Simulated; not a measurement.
# Ca2Sn2Si2O10, a composed functional: a self-consistent calculation at fixed positions

Program: an electronic-structure code (development build), plane waves with its own PAW datasets. The cell is strained, with displaced atoms. It was generated, and needn't be a real material.

## Input

Lengths are in Å, energies in eV and positions fractional. Keys for the starting density, mixing and convergence are left out.

```yaml
crystal:
  lattice:
    - [-6.925107, -0.135559, 0.132924]
    - [-1.422036, -4.503812, 3.358365]
    - [-1.253617, 4.33486, 3.1858]
  atoms:
    - { symbol: Ca, position: [0.772739, 0.84807, 0.169342] }
    - { symbol: Ca, position: [0.243105, 0.176154, 0.884328] }
    - { symbol: Sn, position: [0.487169, 0.519302, 0.498379] }
    - { symbol: Sn, position: [0.975941, 0.53685, 0.544068] }
    - { symbol: Si, position: [0.198728, 0.841133, 0.217364] }
    - { symbol: Si, position: [0.757478, 0.182536, 0.813841] }
    - { symbol: O, position: [0.276733, 0.366926, 0.525518] }
    - { symbol: O, position: [0.758432, 0.554547, 0.387398] }
    - { symbol: O, position: [0.112913, 0.090661, 0.184822] }
    - { symbol: O, position: [0.426088, 0.780595, 0.891758] }
    - { symbol: O, position: [0.921262, 0.860852, 0.761256] }
    - { symbol: O, position: [0.584194, 0.281517, 0.126158] }
    - { symbol: O, position: [0.640801, 0.138795, 0.605532] }
    - { symbol: O, position: [0.866306, 0.395702, 0.809638] }
    - { symbol: O, position: [0.383607, 0.799779, 0.403781] }
    - { symbol: O, position: [0.114393, 0.616032, 0.128506] }
kpoints:
  mp_grid: { grid: [3, 4, 4], shift: [0.5, 0.5, 0.5] }
magnetization:
  spin_polarized: false
scf:
  occupations: { method: fermi_dirac }
  lower_state_search: "off"
hamiltonian:
  pseudopotentials: { kind: paw }
  xc: { exchange: r2scan, correlation: pbesol }
basis:
  ecutwfc: 500
```

## Result

- Free energy: -22739.7733 eV per cell, -1421.2358 eV per atom (its zero depends on the PAW datasets)
- Energy extrapolated to zero smearing: -22739.7733 eV per cell
- Valence electrons: 116
- k-points at the start of the run: 24
- Spin: not polarised

Electrons near each atom are the smooth valence density's integral over a sphere (radii in Å: Ca 1.40, Sn 1.40, Si 1.40, O 0.95). The spheres may overlap, only waves up to 11 Å⁻¹ are summed, and the values aren't ionic charges.

| Atom | Electrons |
|---|---|
| Ca 1 | 8.51 |
| Ca 2 | 8.74 |
| Sn 3 | 13.14 |
| Sn 4 | 13.00 |
| Si 5 | 6.63 |
| Si 6 | 6.55 |
| O 7 | 5.83 |
| O 8 | 5.91 |
| O 9 | 6.04 |
| O 10 | 5.69 |
| O 11 | 5.89 |
| O 12 | 5.84 |
| O 13 | 5.90 |
| O 14 | 5.95 |
| O 15 | 5.89 |
| O 16 | 5.88 |

Long-wave Fourier components of the smooth valence density, as its integral over the cell times exp(-iG·r), in electrons:

| h k l | d, Å | Re | Im |
|---|---|---|---|
| 1 0 0 | 6.359 | 1.08 | 1.32 |
| 0 1 0 | 5.322 | -15.7 | 3.49 |
| 0 0 1 | 5.139 | -12.5 | -0.21 |
| 1 1 0 | 4.993 | -3.54 | 0.66 |
| 1 0 1 | 4.757 | 5.42 | -0.57 |
| 0 1 -1 | 4.415 | 15.0 | -2.45 |
| 1 1 -1 | 3.663 | -0.60 | 1.98 |
| 1 -1 1 | 3.591 | -1.01 | -7.67 |
| 1 -1 0 | 3.537 | 1.16 | -5.52 |
| 1 0 -1 | 3.514 | 7.66 | -6.17 |
| 1 1 1 | 3.504 | -0.03 | -5.91 |
| 2 1 0 | 3.255 | -30.4 | 3.07 |
| 0 1 1 | 3.244 | 29.6 | -2.97 |
| 2 0 0 | 3.179 | 1.73 | 5.52 |

This state isn't known to be the ground state.
